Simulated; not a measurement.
# CuTe2, PBE: a self-consistent calculation at fixed positions

Program: an electronic-structure code (development build), plane waves with its own PAW datasets. The cell is a crystal's, with a point defect. It was generated, and needn't be a real material.

## Input

Lengths are in Å, energies in eV and positions fractional. Keys for the starting density, mixing and convergence are left out.

```yaml
crystal:
  lattice:
    - [3.169014, -0.023109, -0.048983]
    - [-0.029967, 3.948146, 0.08839]
    - [-0.108395, 0.150835, 6.931131]
  atoms:
    - { symbol: Cu, position: [0.962917, 0.485931, 0.436049] }
    - { symbol: Te, position: [0.004934, 0.972604, 0.224281] }
    - { symbol: Te, position: [0.539804, 0.473543, 0.749115] }
kpoints:
  mp_grid: { grid: [6, 5, 3], shift: [0.5, 0.5, 0.5] }
magnetization:
  spin_polarized: false
scf:
  occupations: { method: fermi_dirac }
  lower_state_search: "off"
hamiltonian:
  pseudopotentials: { kind: paw }
  xc: pbe
basis:
  ecutwfc: 420
```

## Result

- Free energy: -20584.6309 eV per cell, -6861.5436 eV per atom (its zero depends on the PAW datasets)
- Energy extrapolated to zero smearing: -20584.5855 eV per cell
- Valence electrons: 51
- k-points at the start of the run: 45
- Spin: not polarised

Electrons near each atom are the smooth valence density's integral over a sphere (radii in Å: Cu 1.40, Te 1.40). The spheres may overlap, only waves up to 11 Å⁻¹ are summed, and the values aren't ionic charges.

| Atom | Electrons |
|---|---|
| Cu 1 | 18.61 |
| Te 2 | 14.09 |
| Te 3 | 13.96 |

Long-wave Fourier components of the smooth valence density, as its integral over the cell times exp(-iG·r), in electrons:

| h k l | d, Å | Re | Im |
|---|---|---|---|
| 0 0 1 | 6.924 | -14.3 | -6.81 |
| 0 1 0 | 3.945 | -15.9 | -1.33 |
| 0 1 1 | 3.494 | 18.9 | -13.0 |
| 0 0 2 | 3.462 | -9.65 | 7.67 |
| 0 1 -1 | 3.365 | 12.7 | 15.6 |
| 1 0 0 | 3.168 | 14.8 | 5.56 |
| 1 0 -1 | 2.914 | -10.1 | 20.2 |
| 1 0 1 | 2.848 | -12.4 | -25.9 |
| 0 1 2 | 2.660 | -7.72 | -13.1 |
| 0 1 -2 | 2.547 | -10.0 | 11.2 |
| 1 -1 0 | 2.487 | 1.73 | -6.65 |
| 1 1 0 | 2.453 | 2.85 | -3.68 |
| 1 -1 -1 | 2.380 | 12.0 | -3.09 |
| 1 0 -2 | 2.373 | 10.9 | -6.29 |

This state isn't known to be the ground state.
